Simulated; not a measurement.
# B2Na2P4K4, r2SCAN +U: a self-consistent calculation at fixed positions

Program: an electronic-structure code (development build), plane waves with its own PAW datasets. The cell is strained, with displaced atoms. It was generated, and needn't be a real material.

## Input

Lengths are in Å, energies in eV and positions fractional. Keys for the starting density, mixing and convergence are left out.

```yaml
crystal:
  lattice:
    - [-0.096986, 5.120113, 0.01406]
    - [6.506852, -2.681809, -0.010937]
    - [-0.107615, 2.532146, -10.879535]
  atoms:
    - { symbol: B, position: [0.498272, 0.989102, 0.997586] }
    - { symbol: Na, position: [0.292794, 0.456494, 0.868244] }
    - { symbol: Na, position: [0.70894, 0.543527, 0.134475] }
    - { symbol: P, position: [0.457673, 0.300205, 0.377273] }
    - { symbol: P, position: [0.54464, 0.691844, 0.625416] }
    - { symbol: K, position: [0.031395, 0.862877, 0.819298] }
    - { symbol: K, position: [0.994051, 0.154462, 0.182619] }
    - { symbol: B, position: [0.501981, 0.502286, 0.501109] }
    - { symbol: P, position: [0.334439, 0.765333, 0.091475] }
    - { symbol: P, position: [0.662616, 0.238301, 0.911129] }
    - { symbol: K, position: [0.179421, 0.769216, 0.415411] }
    - { symbol: K, position: [0.828943, 0.23219, 0.588311] }
kpoints:
  mp_grid: { grid: [4, 3, 2], shift: [0.0, 0.0, 0.0] }
magnetization:
  spin_polarized: false
scf:
  occupations: { method: fermi_dirac }
  lower_state_search: "off"
hamiltonian:
  pseudopotentials: { kind: paw }
  xc: r2scan
  hubbard:
    projectors: all-electron-ortho-atomic
    sites: [{ species: P, l: p, u_eff: 3.36 }]
basis:
  ecutwfc: 500
```

## Result

- Free energy: -12494.6851 eV per cell, -1041.2238 eV per atom (its zero depends on the PAW datasets)
- Energy extrapolated to zero smearing: -12494.6851 eV per cell
- Valence electrons: 80
- k-points at the start of the run: 14
- Spin: not polarised

Electrons near each atom are the smooth valence density's integral over a sphere (radii in Å: B 1.15, Na 1.40, P 1.39, K 1.40). The spheres may overlap, only waves up to 11 Å⁻¹ are summed, and the values aren't ionic charges.

| Atom | Electrons |
|---|---|
| B 1 | 2.86 |
| Na 2 | 8.21 |
| Na 3 | 8.21 |
| P 4 | 4.61 |
| P 5 | 4.66 |
| K 6 | 7.80 |
| K 7 | 7.80 |
| B 8 | 2.82 |
| P 9 | 4.73 |
| P 10 | 4.63 |
| K 11 | 7.81 |
| K 12 | 7.81 |

Eigenvalues of the Hubbard occupation matrices (for one spin):

- P 4 3p: 0.60 0.77 0.77
- P 5 3p: 0.61 0.76 0.76
- P 9 3p: 0.63 0.75 0.75
- P 10 3p: 0.60 0.77 0.78

Long-wave Fourier components of the smooth valence density, as its integral over the cell times exp(-iG·r), in electrons:

| h k l | d, Å | Re | Im |
|---|---|---|---|
| 0 0 1 | 10.886 | 5.41 | 0.09 |
| 0 1 0 | 6.455 | -6.92 | -0.46 |
| 0 1 -1 | 5.564 | -0.02 | -0.53 |
| 0 1 1 | 5.540 | -1.80 | 0.35 |
| 0 0 2 | 5.443 | 3.80 | -0.02 |
| 1 -1 0 | 4.709 | 1.10 | -0.12 |
| 1 -1 1 | 4.703 | -0.30 | -0.23 |
| 1 0 0 | 4.598 | 0.85 | -1.17 |
| 1 0 1 | 4.585 | 0.97 | -0.44 |
| 0 1 -2 | 4.171 | 0.26 | -0.12 |
| 0 1 2 | 4.151 | -5.61 | 1.18 |
| 1 -1 -1 | 4.021 | 11.2 | -0.02 |
| 1 -1 2 | 4.009 | -3.01 | -0.12 |
| 1 0 -1 | 3.955 | -2.97 | -0.34 |

This state isn't known to be the ground state.
